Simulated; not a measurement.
# MnCl2, r2SCANh: a self-consistent calculation at fixed positions

Program: an electronic-structure code (development build), plane waves with its own PAW datasets. The cell is a known structure type with other elements put in, at an estimated volume. It was generated, and needn't be a real material.

## Input

Lengths are in Å, energies in eV and positions fractional. Keys for the starting density, mixing and convergence are left out.

```yaml
crystal:
  lattice:
    - [3.60271, 0.0, 0.0]
    - [-1.801355, 3.120041, 0.0]
    - [0.0, 0.0, 5.8379]
  atoms:
    - { symbol: Mn, position: [0.0, 0.0, 0.0], spin: 4.5 }
    - { symbol: Cl, position: [0.33333, 0.66667, 0.25] }
    - { symbol: Cl, position: [0.66667, 0.33333, 0.75] }
kpoints:
  mp_grid: { grid: [4, 4, 2], shift: [0, 0, 0] }
magnetization:
  spin_polarized: true
scf:
  occupations: { method: gaussian, width: 0.0176 }
hamiltonian:
  pseudopotentials: { kind: paw }
  xc: r2scanh
basis:
  ecutwfc: 500
```

## Result

The hybrid ran on the mesh above. Its free energy and density were then corrected to a 6×6×3 mesh, by adding the change that an r2SCAN run showed between the two meshes.

- Free energy: -6075.4209 eV per cell, -2025.1403 eV per atom (its zero depends on the PAW datasets)
- Valence electrons: 29
- k-points at the start of the run: 8
- Spin: collinear
- Total spin moment of the cell: about 5.0 μB

Electrons near each atom are the smooth valence density's integral over a sphere (radii in Å: Mn 1.40, Cl 1.28). The spheres may overlap, only waves up to 11 Å⁻¹ are summed, and the values aren't ionic charges. The spin moments are the program's own, from other spheres that don't overlap.

| Atom | Electrons | Spin moment, μB |
|---|---|---|
| Mn 1 | 13.86 | 4.49 |
| Cl 2 | 6.28 | 0.10 |
| Cl 3 | 6.28 | 0.10 |

Long-wave Fourier components of the smooth valence density, as the integral over the cell of the density times exp(-iG·r), in electrons:

| h k l | d, Å | Re | Im |
|---|---|---|---|
| 0 0 1 | 5.838 | 13.2 | 0.00 |
| 0 1 0 | 3.120 | 6.80 | 0.00 |
| 1 0 0 | 3.120 | 6.80 | 0.00 |
| 1 -1 0 | 3.120 | 6.80 | 0.00 |
| 0 0 2 | 2.919 | 3.42 | 0.00 |
| 0 1 1 | 2.752 | 15.1 | 0.00 |
| 0 1 -1 | 2.752 | 4.42 | 0.00 |
| 1 0 1 | 2.752 | 4.42 | 0.00 |
| 1 0 -1 | 2.752 | 15.1 | 0.00 |
| 1 -1 1 | 2.752 | 15.1 | 0.00 |
| 1 -1 -1 | 2.752 | 4.42 | 0.00 |
| 0 1 2 | 2.132 | 9.93 | 0.00 |
| 0 1 -2 | 2.132 | 9.69 | 0.00 |
| 1 0 2 | 2.132 | 9.69 | 0.00 |

This state isn't known to be the ground state. The atoms' spin moments are those before the correction to the finer mesh.
